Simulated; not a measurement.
# Eu4O6Zr2, r2SCAN: a self-consistent calculation at fixed positions

Program: an electronic-structure code (development build), plane waves with its own PAW datasets. The cell is a known structure type with other elements put in, at an estimated volume. It was generated, and needn't be a real material.

## Input

Lengths are in Å, energies in eV and positions fractional. Keys for the starting density, mixing and convergence are left out.

```yaml
crystal:
  lattice:
    - [3.250909, 5.427838, 0.0]
    - [3.250909, -5.427838, 0.0]
    - [2.490462, 0.0, -6.013096]
  atoms:
    - { symbol: Eu, position: [0.733, 0.267, 0.75] }
    - { symbol: Eu, position: [0.267, 0.733, 0.25] }
    - { symbol: O, position: [0.5, 0.0, 0.5] }
    - { symbol: O, position: [0.0, 0.5, 0.0] }
    - { symbol: Zr, position: [0.0919, 0.9081, 0.75] }
    - { symbol: Zr, position: [0.9081, 0.0919, 0.25] }
    - { symbol: O, position: [0.8394, 0.6762, 0.5221] }
    - { symbol: O, position: [0.3238, 0.1606, 0.9779] }
    - { symbol: O, position: [0.1606, 0.3238, 0.4779] }
    - { symbol: O, position: [0.6762, 0.8394, 0.0221] }
    - { symbol: Eu, position: [0.4195, 0.5805, 0.75] }
    - { symbol: Eu, position: [0.5805, 0.4195, 0.25] }
kpoints:
  mp_grid: { grid: [4, 4, 3], shift: [0.0, 0.0, 0.0] }
magnetization:
  spin_polarized: false
scf:
  occupations: { method: fermi_dirac }
  lower_state_search: standard
hamiltonian:
  pseudopotentials: { kind: paw }
  xc: r2scan
basis:
  ecutwfc: 500
```

## Result

- Free energy: -46907.1149 eV per cell, -3908.9262 eV per atom (its zero depends on the PAW datasets)
- Energy extrapolated to zero smearing: -46906.8329 eV per cell
- Valence electrons: 128
- k-points at the start of the run: 26 (the crystal's symmetry wasn't imposed)
- Spin: not polarised

Electrons near each atom are the smooth valence density's integral over a sphere (radii in Å: Eu 1.40, O 0.95, Zr 1.40). The spheres may overlap, only waves up to 11 Å⁻¹ are summed, and the values aren't ionic charges.

| Atom | Electrons |
|---|---|
| Eu 1 | 14.78 |
| Eu 2 | 14.78 |
| O 3 | 5.59 |
| O 4 | 5.59 |
| Zr 5 | 9.76 |
| Zr 6 | 9.76 |
| O 7 | 5.59 |
| O 8 | 5.59 |
| O 9 | 5.59 |
| O 10 | 5.59 |
| Eu 11 | 14.77 |
| Eu 12 | 14.77 |

Long-wave Fourier components of the smooth valence density, as its integral over the cell times exp(-iG·r), in electrons:

| h k l | d, Å | Re | Im |
|---|---|---|---|
| 1 -1 0 | 5.428 | -4.44 | 0.00 |
| 0 1 0 | 5.256 | -10.6 | 0.01 |
| 1 0 0 | 5.256 | -10.6 | 0.01 |
| 1 0 1 | 4.841 | -3.48 | -0.01 |
| 0 1 1 | 4.841 | 3.48 | 0.01 |
| 1 -1 1 | 4.029 | 1.48 | 0.01 |
| 1 -1 -1 | 4.029 | -1.48 | 0.01 |
| 0 1 -1 | 3.429 | -3.81 | -0.01 |
| 1 0 -1 | 3.429 | 3.81 | 0.01 |
| 1 -2 0 | 3.100 | 3.26 | -0.02 |
| 2 -1 0 | 3.100 | 3.26 | 0.01 |
| 0 1 2 | 3.094 | 14.5 | -0.01 |
| 1 0 2 | 3.094 | 14.5 | -0.01 |
| 2 -1 1 | 3.008 | 22.6 | 0.00 |

This state isn't known to be the ground state.
